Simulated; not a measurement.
# Cl2O2Sc2, revPBE with spin-orbit coupling: a self-consistent calculation at fixed positions

Program: an electronic-structure code (development build), plane waves with its own PAW datasets. The cell is a known structure type with other elements put in, at an estimated volume, with no exact symmetry. It was generated, and needn't be a real material.

## Input

Lengths are in Å, energies in eV and positions fractional. Keys for the starting density, mixing and convergence are left out.

```yaml
crystal:
  lattice:
    - [3.50323203, -0.03311128, 0.03044096]
    - [-0.03687713, 3.83668594, -0.08744398]
    - [0.07459167, -0.19238957, 8.62376605]
  atoms:
    - { symbol: Cl, position: [0.225892, 0.224443, 0.173051] }
    - { symbol: Cl, position: [0.753658, 0.733825, 0.828313] }
    - { symbol: O, position: [0.756801, 0.756652, 0.460233] }
    - { symbol: O, position: [0.209159, 0.254881, 0.525085] }
    - { symbol: Sc, position: [0.751541, 0.270279, 0.402291] }
    - { symbol: Sc, position: [0.253694, 0.786948, 0.610203] }
kpoints:
  mp_grid: { grid: [5, 5, 2], shift: [0.5, 0.5, 0.5] }
magnetization:
  noncollinear: true
  spin_orbit: true
scf:
  occupations: { method: fermi_dirac, width: 0.1488 }
hamiltonian:
  pseudopotentials: { kind: paw_fr }
  xc: revpbe
basis:
  ecutwfc: 420
```

## Result

- Free energy: -7591.7495 eV per cell, -1265.2916 eV per atom (its zero depends on the PAW datasets)
- Energy extrapolated to zero smearing: -7591.7494 eV per cell
- Valence electrons: 48
- k-points at the start of the run: 25
- Spin: spinor wavefunctions, with every site's spin moment under 0.01 μB

Electrons near each atom are the smooth valence density's integral over a sphere (radii in Å: Cl 1.28, O 0.95, Sc 1.40). The spheres may overlap, only waves up to 11 Å⁻¹ are summed, and the values aren't ionic charges.

| Atom | Electrons |
|---|---|
| Cl 1 | 6.22 |
| Cl 2 | 6.22 |
| O 3 | 5.81 |
| O 4 | 5.83 |
| Sc 5 | 10.28 |
| Sc 6 | 9.87 |

Long-wave Fourier components of the smooth valence density, as its integral over the cell times exp(-iG·r), in electrons:

| h k l | d, Å | Re | Im |
|---|---|---|---|
| 0 0 1 | 8.616 | -21.1 | -0.02 |
| 0 0 2 | 4.308 | 8.18 | 0.59 |
| 0 1 0 | 3.833 | 1.07 | -0.12 |
| 0 1 -1 | 3.562 | 13.7 | 0.11 |
| 1 0 0 | 3.502 | 2.16 | 0.23 |
| 0 1 1 | 3.445 | -14.1 | 1.02 |
| 1 0 1 | 3.264 | 1.97 | -0.82 |
| 1 0 -1 | 3.226 | -4.04 | 0.07 |
| 0 1 -2 | 2.930 | -2.78 | 1.41 |
| 0 0 3 | 2.872 | -9.28 | -1.48 |
| 0 1 2 | 2.802 | 2.71 | -3.81 |
| 1 0 2 | 2.740 | -18.7 | 0.32 |
| 1 0 -2 | 2.696 | 20.0 | 1.09 |
| 1 -1 0 | 2.610 | 2.69 | -0.98 |

This state isn't known to be the ground state.
